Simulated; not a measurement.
# Os2B4, r2SCAN with spin-orbit coupling: a self-consistent calculation at fixed positions

Program: an electronic-structure code (development build), plane waves with its own PAW datasets. The cell matches entry 1510804 of the Crystallography Open Database, at 0.989 times its volume per atom.

## Input

Lengths are in Å, energies in eV and positions fractional. Keys for the starting density, mixing and convergence are left out.

```yaml
crystal:
  lattice:
    - [4.666134, 0.0, 0.0]
    - [0.0, 2.861046, 0.0]
    - [0.0, 0.0, 4.060453]
  atoms:
    - { symbol: Os, position: [0.0, 0.0, 0.1535] }
    - { symbol: Os, position: [0.5, 0.5, 0.8465] }
    - { symbol: B, position: [0.808, 0.0, 0.632] }
    - { symbol: B, position: [0.192, 0.0, 0.632] }
    - { symbol: B, position: [0.308, 0.5, 0.368] }
    - { symbol: B, position: [0.692, 0.5, 0.368] }
kpoints:
  mp_grid: { grid: [4, 6, 5], shift: [0.0, 0.5, 0.5] }
magnetization:
  noncollinear: true
  spin_orbit: true
scf:
  occupations: { method: fermi_dirac }
hamiltonian:
  pseudopotentials: { kind: paw_fr }
  xc: r2scan
basis:
  ecutwfc: 500
```

## Result

- Free energy: -23373.3976 eV per cell, -3895.5663 eV per atom (its zero depends on the PAW datasets)
- Energy extrapolated to zero smearing: -23373.3719 eV per cell
- Valence electrons: 44
- k-points at the start of the run: 27
- Spin: spinor wavefunctions, with every site's spin moment under 0.01 μB

Electrons near each atom are the smooth valence density's integral over a sphere (radii in Å: Os 1.40, B 1.15). The spheres may overlap, only waves up to 11 Å⁻¹ are summed, and the values aren't ionic charges.

| Atom | Electrons |
|---|---|
| Os 1 | 15.47 |
| Os 2 | 15.47 |
| B 3 | 3.47 |
| B 4 | 3.47 |
| B 5 | 3.47 |
| B 6 | 3.47 |

Long-wave Fourier components of the smooth valence density, as its integral over the cell times exp(-iG·r), in electrons:

| h k l | d, Å | Re | Im |
|---|---|---|---|
| 0 0 1 | 4.061 | 7.85 | 0.00 |
| 1 0 1 | 3.063 | 0.00 | -13.8 |
| 1 0 -1 | 3.063 | 0.00 | 13.8 |
| 1 1 0 | 2.439 | 15.5 | 0.00 |
| 1 -1 0 | 2.439 | 15.5 | 0.00 |
| 0 1 1 | 2.339 | 0.00 | -8.49 |
| 0 1 -1 | 2.339 | 0.00 | 8.49 |
| 2 0 0 | 2.333 | 10.7 | 0.00 |
| 1 1 1 | 2.091 | 5.59 | 0.00 |
| 1 1 -1 | 2.091 | 5.59 | 0.00 |
| 1 -1 1 | 2.091 | 5.59 | 0.00 |
| 1 -1 -1 | 2.091 | 5.59 | 0.00 |
| 0 0 2 | 2.030 | -4.11 | 0.00 |
| 2 0 1 | 2.023 | 6.95 | 0.00 |

This state isn't known to be the ground state.
